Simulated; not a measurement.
# Os2Sm4, PBEsol +U with spin-orbit coupling: a self-consistent calculation at fixed positions

Program: an electronic-structure code (development build), plane waves with its own PAW datasets. The cell is a known structure type with other elements put in, at an estimated volume. It was generated, and needn't be a real material.

## Input

Lengths are in Å, energies in eV and positions fractional. Keys for the starting density, mixing and convergence are left out.

```yaml
crystal:
  lattice:
    - [0.0, 4.234418, 4.234418]
    - [4.234418, 0.0, 4.234418]
    - [4.234418, 4.234418, 0.0]
  atoms:
    - { symbol: Os, position: [0.0, 0.0, 0.0] }
    - { symbol: Os, position: [0.25, 0.25, 0.25] }
    - { symbol: Sm, position: [0.625, 0.625, 0.625] }
    - { symbol: Sm, position: [0.125, 0.625, 0.625] }
    - { symbol: Sm, position: [0.625, 0.625, 0.125] }
    - { symbol: Sm, position: [0.625, 0.125, 0.625] }
kpoints:
  mp_grid: { grid: [4, 4, 4], shift: [0.0, 0.0, 0.0] }
magnetization:
  noncollinear: true
  spin_orbit: true
scf:
  occupations: { method: fermi_dirac }
hamiltonian:
  pseudopotentials: { kind: paw_fr }
  xc: pbesol
  hubbard:
    projectors: all-electron-ortho-atomic
    sites: [{ species: Os, l: d, u_eff: 6.52 }]
basis:
  ecutwfc: 420
```

## Result

- Free energy: -55142.2497 eV per cell, -9190.3750 eV per atom (its zero depends on the PAW datasets)
- Energy extrapolated to zero smearing: -55141.5971 eV per cell
- Valence electrons: 96
- k-points at the start of the run: 8
- Spin: spinor wavefunctions, with every site's spin moment under 0.01 μB

Electrons near each atom are the smooth valence density's integral over a sphere (radii in Å: Os 1.40, Sm 1.40). The spheres may overlap, only waves up to 11 Å⁻¹ are summed, and the values aren't ionic charges.

| Atom | Electrons |
|---|---|
| Os 1 | 14.42 |
| Os 2 | 14.42 |
| Sm 3 | 13.97 |
| Sm 4 | 13.97 |
| Sm 5 | 13.97 |
| Sm 6 | 13.97 |

Eigenvalues of the Hubbard occupation matrices (spin and orbital together):

- Os 1 5d: 0.05 0.05 0.81 0.81 0.81 0.81 0.91 0.91 0.91 0.91
- Os 2 5d: 0.05 0.05 0.81 0.81 0.81 0.81 0.91 0.91 0.91 0.91

Long-wave Fourier components of the smooth valence density, as its integral over the cell times exp(-iG·r), in electrons:

| h k l | d, Å | Re | Im |
|---|---|---|---|
| 0 0 1 | 4.889 | -4.51 | 4.51 |
| 0 1 0 | 4.889 | -4.51 | 4.51 |
| 1 0 0 | 4.889 | -4.51 | 4.51 |
| 1 1 1 | 4.889 | -4.51 | -4.51 |
| 0 1 -1 | 2.994 | 18.5 | 0.00 |
| 1 0 -1 | 2.994 | 18.5 | 0.00 |
| 1 1 2 | 2.994 | 18.5 | 0.00 |
| 1 2 1 | 2.994 | 18.5 | 0.00 |
| 1 -1 0 | 2.994 | 18.5 | 0.00 |
| 2 1 1 | 2.994 | 18.5 | 0.00 |
| 1 1 -1 | 2.554 | 17.7 | -17.7 |
| 1 2 0 | 2.554 | 17.7 | 17.7 |
| 2 1 0 | 2.554 | 17.7 | 17.7 |
| 2 2 1 | 2.554 | 17.7 | -17.7 |

A later search on this cell and these settings reached a lower state, so the state above isn't the ground state. An open f shell has many self-consistent states, and a run often ends in a higher one.
